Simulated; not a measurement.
# O6Ba2MoCo, PBE: a self-consistent calculation at fixed positions

Program: an electronic-structure code (development build), plane waves with its own PAW datasets. The cell is strained, with displaced atoms. It was generated, and needn't be a real material.

## Input

Lengths are in Å, energies in eV and positions fractional. Keys for the starting density, mixing and convergence are left out.

```yaml
crystal:
  lattice:
    - [0.051759, 4.230285, 4.2196]
    - [4.294763, 0.045798, 4.22556]
    - [4.171251, 4.112733, 0.169311]
  atoms:
    - { symbol: O, position: [0.757467, 0.263907, 0.261187] }
    - { symbol: O, position: [0.25962, 0.73629, 0.26194] }
    - { symbol: O, position: [0.259683, 0.751076, 0.724755] }
    - { symbol: O, position: [0.732168, 0.250807, 0.747936] }
    - { symbol: O, position: [0.27259, 0.254216, 0.735032] }
    - { symbol: O, position: [0.759396, 0.745973, 0.243642] }
    - { symbol: Ba, position: [0.275435, 0.25434, 0.221303] }
    - { symbol: Ba, position: [0.752952, 0.749135, 0.744139] }
    - { symbol: Mo, position: [0.494416, 0.500554, 0.500092] }
    - { symbol: Co, position: [0.002653, 0.99146, 0.005893] }
kpoints:
  mp_grid: { grid: [4, 4, 4], shift: [0.0, 0.0, 0.5] }
magnetization:
  spin_polarized: false
scf:
  occupations: { method: methfessel_paxton, width: 0.0535 }
  lower_state_search: "off"
hamiltonian:
  pseudopotentials: { kind: paw }
  xc: pbe
basis:
  ecutwfc: 420
```

## Result

- Free energy: -25391.5555 eV per cell, -2539.1556 eV per atom (its zero depends on the PAW datasets)
- Energy extrapolated to zero smearing: -25391.5550 eV per cell
- Valence electrons: 87
- k-points at the start of the run: 32
- Spin: not polarised

Electrons near each atom are the smooth valence density's integral over a sphere (radii in Å: O 0.95, Ba 1.40, Mo 1.40, Co 1.39). The spheres may overlap, only waves up to 11 Å⁻¹ are summed, and the values aren't ionic charges.

| Atom | Electrons |
|---|---|
| O 1 | 5.61 |
| O 2 | 5.64 |
| O 3 | 5.62 |
| O 4 | 5.62 |
| O 5 | 5.64 |
| O 6 | 5.60 |
| Ba 7 | 7.38 |
| Ba 8 | 7.36 |
| Mo 9 | 13.11 |
| Co 10 | 16.35 |

Long-wave Fourier components of the smooth valence density, as its integral over the cell times exp(-iG·r), in electrons:

| h k l | d, Å | Re | Im |
|---|---|---|---|
| 1 1 1 | 4.911 | 1.41 | -0.20 |
| 0 1 0 | 4.837 | 2.77 | 0.83 |
| 1 0 0 | 4.830 | 1.88 | -0.45 |
| 0 0 1 | 4.650 | 3.15 | -0.53 |
| 0 1 1 | 4.204 | 23.6 | -0.06 |
| 1 0 1 | 4.146 | 23.4 | -1.04 |
| 1 1 0 | 4.133 | 23.5 | 2.62 |
| 1 2 1 | 3.012 | 18.1 | 2.80 |
| 2 1 1 | 2.987 | 17.8 | -0.57 |
| 1 -1 0 | 2.979 | 17.6 | -1.82 |
| 1 1 2 | 2.925 | 17.6 | 0.88 |
| 1 0 -1 | 2.886 | 17.0 | 2.11 |
| 0 1 -1 | 2.870 | 16.8 | -0.47 |
| 0 2 1 | 2.562 | 5.95 | 0.72 |

This state isn't known to be the ground state.
